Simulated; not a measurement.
# Pt2Mn2O6, PBEsol: a self-consistent calculation at fixed positions

Program: an electronic-structure code (development build), plane waves with its own PAW datasets. The cell is a known structure type with other elements put in, at an estimated volume. It was generated, and needn't be a real material.

## Input

Lengths are in Å, energies in eV and positions fractional. Keys for the starting density, mixing and convergence are left out.

```yaml
crystal:
  lattice:
    - [1.692106, 2.930824, 0.0]
    - [-3.384221, 0.0, 0.0]
    - [0.0, 0.0, 10.58446]
  atoms:
    - { symbol: Pt, position: [0.0, 0.0, 0.0] }
    - { symbol: Pt, position: [0.0, 0.0, 0.5] }
    - { symbol: Mn, position: [0.66667, 0.33334, 0.25] }
    - { symbol: Mn, position: [0.33333, 0.66667, 0.75] }
    - { symbol: O, position: [0.0, 0.0, 0.25] }
    - { symbol: O, position: [0.0, 0.0, 0.75] }
    - { symbol: O, position: [0.66667, 0.33334, 0.08707] }
    - { symbol: O, position: [0.33333, 0.66667, 0.58707] }
    - { symbol: O, position: [0.66667, 0.33334, 0.41293] }
    - { symbol: O, position: [0.33334, 0.66667, 0.91293] }
kpoints:
  mp_grid: { grid: [6, 6, 2], shift: [0.0, 0.0, 0.5] }
magnetization:
  spin_polarized: false
scf:
  occupations: { method: fermi_dirac, width: 0.1256 }
  lower_state_search: "off"
hamiltonian:
  pseudopotentials: { kind: paw }
  xc: pbesol
basis:
  ecutwfc: 420
```

## Result

- Free energy: -35861.0393 eV per cell, -3586.1039 eV per atom (its zero depends on the PAW datasets)
- Energy extrapolated to zero smearing: -35860.7499 eV per cell
- Valence electrons: 102
- k-points at the start of the run: 7
- Spin: not polarised

Electrons near each atom are the smooth valence density's integral over a sphere (radii in Å: Pt 1.40, Mn 1.40, O 0.95). The spheres may overlap, only waves up to 11 Å⁻¹ are summed, and the values aren't ionic charges.

| Atom | Electrons |
|---|---|
| Pt 1 | 16.99 |
| Pt 2 | 16.99 |
| Mn 3 | 16.24 |
| Mn 4 | 16.24 |
| O 5 | 5.65 |
| O 6 | 5.65 |
| O 7 | 5.72 |
| O 8 | 5.72 |
| O 9 | 5.72 |
| O 10 | 5.72 |

Long-wave Fourier components of the smooth valence density, as its integral over the cell times exp(-iG·r), in electrons:

| h k l | d, Å | Re | Im |
|---|---|---|---|
| 0 0 2 | 5.292 | 3.04 | 0.00 |
| 0 1 0 | 2.931 | 11.2 | 0.00 |
| 1 -1 0 | 2.931 | 11.2 | 0.00 |
| 1 0 0 | 2.931 | 11.2 | 0.00 |
| 0 1 1 | 2.825 | -24.8 | 0.00 |
| 0 1 -1 | 2.825 | 24.8 | 0.00 |
| 1 -1 1 | 2.825 | -24.8 | 0.00 |
| 1 -1 -1 | 2.825 | 24.8 | 0.00 |
| 1 0 1 | 2.825 | 24.8 | 0.00 |
| 1 0 -1 | 2.825 | -24.8 | 0.00 |
| 0 0 4 | 2.646 | 36.4 | 0.00 |
| 0 1 2 | 2.564 | 16.2 | 0.00 |
| 0 1 -2 | 2.564 | 16.2 | 0.00 |
| 1 -1 2 | 2.564 | 16.2 | 0.00 |

This state isn't known to be the ground state.
